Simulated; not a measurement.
# Cd2Pd2, PBE0: a self-consistent calculation at fixed positions

Program: an electronic-structure code (development build), plane waves with its own PAW datasets. The cell is strained, with displaced atoms. It was generated, and needn't be a real material.

## Input

Lengths are in Å, energies in eV and positions fractional. Keys for the starting density, mixing and convergence are left out.

```yaml
crystal:
  lattice:
    - [6.067378, -0.009689, -0.065945]
    - [-0.004845, 3.043581, 0.009295]
    - [-0.039544, 0.011148, 3.721206]
  atoms:
    - { symbol: Cd, position: [0.026868, 0.01438, 0.973717] }
    - { symbol: Cd, position: [0.49771, 0.965398, 0.003075] }
    - { symbol: Pd, position: [0.245215, 0.484633, 0.479342], spin: 1.0 }
    - { symbol: Pd, position: [0.738127, 0.483172, 0.500156], spin: 1.0 }
kpoints:
  mp_grid: { grid: [3, 6, 5], shift: [0, 0, 0] }
magnetization:
  spin_polarized: true
scf:
  occupations: { method: fermi_dirac, width: 0.0247 }
hamiltonian:
  pseudopotentials: { kind: paw }
  xc: pbe0
basis:
  ecutwfc: 420
```

## Result

- Free energy: -30466.2775 eV per cell, -7616.5694 eV per atom (its zero depends on the PAW datasets)
- Energy extrapolated to zero smearing: -30466.2775 eV per cell
- Valence electrons: 76
- k-points at the start of the run: 46
- Spin: collinear, with every site's spin moment under 0.01 μB

Electrons near each atom are the smooth valence density's integral over a sphere (radii in Å: Cd 1.40, Pd 1.40). The spheres may overlap, only waves up to 11 Å⁻¹ are summed, and the values aren't ionic charges.

| Atom | Electrons |
|---|---|
| Cd 1 | 18.86 |
| Cd 2 | 18.87 |
| Pd 3 | 17.37 |
| Pd 4 | 17.27 |

Long-wave Fourier components of the smooth valence density, as its integral over the cell times exp(-iG·r), in electrons:

| h k l | d, Å | Re | Im |
|---|---|---|---|
| 1 0 0 | 6.066 | -0.97 | -3.29 |
| 0 0 1 | 3.720 | 3.31 | 0.47 |
| 1 0 -1 | 3.202 | 1.39 | -5.11 |
| 1 0 1 | 3.142 | -1.05 | -0.11 |
| 0 1 0 | 3.043 | 3.27 | -0.69 |
| 2 0 0 | 3.033 | 2.90 | -6.59 |
| 1 -1 0 | 2.724 | 0.60 | 1.52 |
| 1 1 0 | 2.717 | 0.49 | -6.01 |
| 2 0 -1 | 2.376 | 39.4 | -4.08 |
| 0 1 1 | 2.363 | 40.1 | 6.05 |
| 0 1 -1 | 2.349 | 39.7 | 0.47 |
| 2 0 1 | 2.327 | 39.6 | 1.29 |
| 1 -1 -1 | 2.214 | -1.55 | -0.45 |
| 1 1 -1 | 2.199 | -2.15 | -6.96 |

This state isn't known to be the ground state.
